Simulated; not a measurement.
# Ti4Ge4Sm4, PBE: a self-consistent calculation at fixed positions

Program: an electronic-structure code (development build), plane waves with its own PAW datasets. The cell is strained, with displaced atoms. It was generated, and needn't be a real material.

## Input

Lengths are in Å, energies in eV and positions fractional. Keys for the starting density, mixing and convergence are left out.

```yaml
crystal:
  lattice:
    - [-0.000618, 8.341636, -0.01378]
    - [4.193919, -0.000309, -0.093682]
    - [2.275131, -2.072471, -7.819166]
  atoms:
    - { symbol: Ti, position: [0.226534, 0.985018, 0.971737] }
    - { symbol: Ti, position: [0.765069, 0.958473, 0.02968] }
    - { symbol: Ti, position: [0.982576, 0.398796, 0.98091] }
    - { symbol: Ti, position: [0.485058, 0.498251, 0.950695] }
    - { symbol: Ge, position: [0.924077, 0.108493, 0.761701] }
    - { symbol: Ge, position: [0.454576, 0.111757, 0.742526] }
    - { symbol: Ge, position: [0.557535, 0.953713, 0.253586] }
    - { symbol: Ge, position: [0.055162, 0.894521, 0.282474] }
    - { symbol: Sm, position: [0.84833, 0.356707, 0.306889] }
    - { symbol: Sm, position: [0.330986, 0.353435, 0.346238] }
    - { symbol: Sm, position: [0.68454, 0.792564, 0.628635] }
    - { symbol: Sm, position: [0.184261, 0.732908, 0.65997] }
kpoints:
  mp_grid: { grid: [3, 5, 3], shift: [0.5, 0.5, 0.5] }
magnetization:
  spin_polarized: false
scf:
  occupations: { method: fermi_dirac }
  lower_state_search: "off"
hamiltonian:
  pseudopotentials: { kind: paw }
  xc: pbe
basis:
  ecutwfc: 420
```

## Result

- Free energy: -60143.0107 eV per cell, -5011.9176 eV per atom (its zero depends on the PAW datasets)
- Energy extrapolated to zero smearing: -60141.3842 eV per cell
- Valence electrons: 168
- k-points at the start of the run: 23
- Spin: not polarised

Electrons near each atom are the smooth valence density's integral over a sphere (radii in Å: Ti 1.40, Ge 1.40, Sm 1.40). The spheres may overlap, only waves up to 11 Å⁻¹ are summed, and the values aren't ionic charges.

| Atom | Electrons |
|---|---|
| Ti 1 | 10.76 |
| Ti 2 | 10.83 |
| Ti 3 | 10.95 |
| Ti 4 | 10.77 |
| Ge 5 | 13.26 |
| Ge 6 | 13.16 |
| Ge 7 | 13.00 |
| Ge 8 | 13.18 |
| Sm 9 | 13.85 |
| Sm 10 | 13.71 |
| Sm 11 | 13.79 |
| Sm 12 | 13.78 |

Long-wave Fourier components of the smooth valence density, as its integral over the cell times exp(-iG·r), in electrons:

| h k l | d, Å | Re | Im |
|---|---|---|---|
| 1 0 0 | 8.063 | 3.15 | 1.96 |
| 0 0 1 | 7.770 | 9.73 | 2.04 |
| 1 0 -1 | 6.487 | -0.10 | 6.49 |
| 1 0 1 | 4.992 | 7.49 | -1.19 |
| 0 1 1 | 4.093 | -2.62 | -1.95 |
| 2 0 0 | 4.032 | 8.79 | 6.94 |
| 2 0 -1 | 4.025 | 11.2 | 6.39 |
| 0 1 0 | 4.001 | 26.5 | -2.34 |
| 1 0 -2 | 3.914 | -10.3 | -4.59 |
| 0 0 2 | 3.885 | -28.6 | 9.20 |
| 1 -1 -1 | 3.736 | 3.73 | 2.56 |
| 1 1 0 | 3.699 | 0.50 | 4.77 |
| 1 1 1 | 3.570 | 5.86 | -4.61 |
| 1 -1 0 | 3.479 | -1.81 | 6.82 |

This state isn't known to be the ground state.
